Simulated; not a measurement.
# Sn2H2Ga, PBEsol: a self-consistent calculation at fixed positions

Program: an electronic-structure code (development build), plane waves with its own PAW datasets. The cell is a known structure type with other elements put in, then strained and with its atoms displaced. It was generated, and needn't be a real material.

## Input

Lengths are in Å, energies in eV and positions fractional. Keys for the starting density, mixing and convergence are left out.

```yaml
crystal:
  lattice:
    - [2.160713, 3.752765, 0.005461]
    - [-2.189682, 3.76949, -0.001243]
    - [0.007171, 0.002605, 4.65294]
  atoms:
    - { symbol: Sn, position: [0.336549, 0.333101, 0.46561] }
    - { symbol: Sn, position: [0.667376, 0.662892, 0.525643] }
    - { symbol: H, position: [0.336814, 0.329843, 0.107514] }
    - { symbol: H, position: [0.662273, 0.665114, 0.892016] }
    - { symbol: Ga, position: [0.999941, 0.001535, 0.996927] }
kpoints:
  mp_grid: { grid: [5, 5, 4], shift: [0.0, 0.0, 0.0] }
magnetization:
  spin_polarized: false
scf:
  occupations: { method: tetrahedron }
  lower_state_search: "off"
hamiltonian:
  pseudopotentials: { kind: paw }
  xc: pbesol
basis:
  ecutwfc: 420
```

## Result

- Free energy: -15670.6478 eV per cell, -3134.1296 eV per atom (its zero depends on the PAW datasets)
- Valence electrons: 43
- k-points at the start of the run: 51
- Spin: not polarised

Electrons near each atom are the smooth valence density's integral over a sphere (radii in Å: Sn 1.40, H 0.66, Ga 1.40). The spheres may overlap, only waves up to 11 Å⁻¹ are summed, and the values aren't ionic charges.

| Atom | Electrons |
|---|---|
| Sn 1 | 12.79 |
| Sn 2 | 12.76 |
| H 3 | 0.68 |
| H 4 | 0.66 |
| Ga 5 | 11.67 |

Long-wave Fourier components of the smooth valence density, as its integral over the cell times exp(-iG·r), in electrons:

| h k l | d, Å | Re | Im |
|---|---|---|---|
| 0 0 1 | 4.653 | -9.14 | -0.37 |
| 0 1 0 | 3.779 | -0.54 | -0.23 |
| 1 1 0 | 3.761 | -0.01 | -0.11 |
| 1 0 0 | 3.753 | -0.52 | 0.12 |
| 0 1 -1 | 2.936 | 19.7 | -0.41 |
| 0 1 1 | 2.930 | 13.1 | 0.28 |
| 1 1 1 | 2.927 | 19.3 | 0.38 |
| 1 0 1 | 2.926 | 13.0 | 0.25 |
| 1 1 -1 | 2.923 | 12.6 | -0.41 |
| 1 0 -1 | 2.917 | 19.5 | -0.59 |
| 0 0 2 | 2.326 | 19.7 | 0.94 |
| 1 2 0 | 2.180 | 20.1 | 0.04 |
| 1 -1 0 | 2.175 | 20.0 | -0.23 |
| 2 1 0 | 2.165 | 19.9 | -0.18 |

This state isn't known to be the ground state.
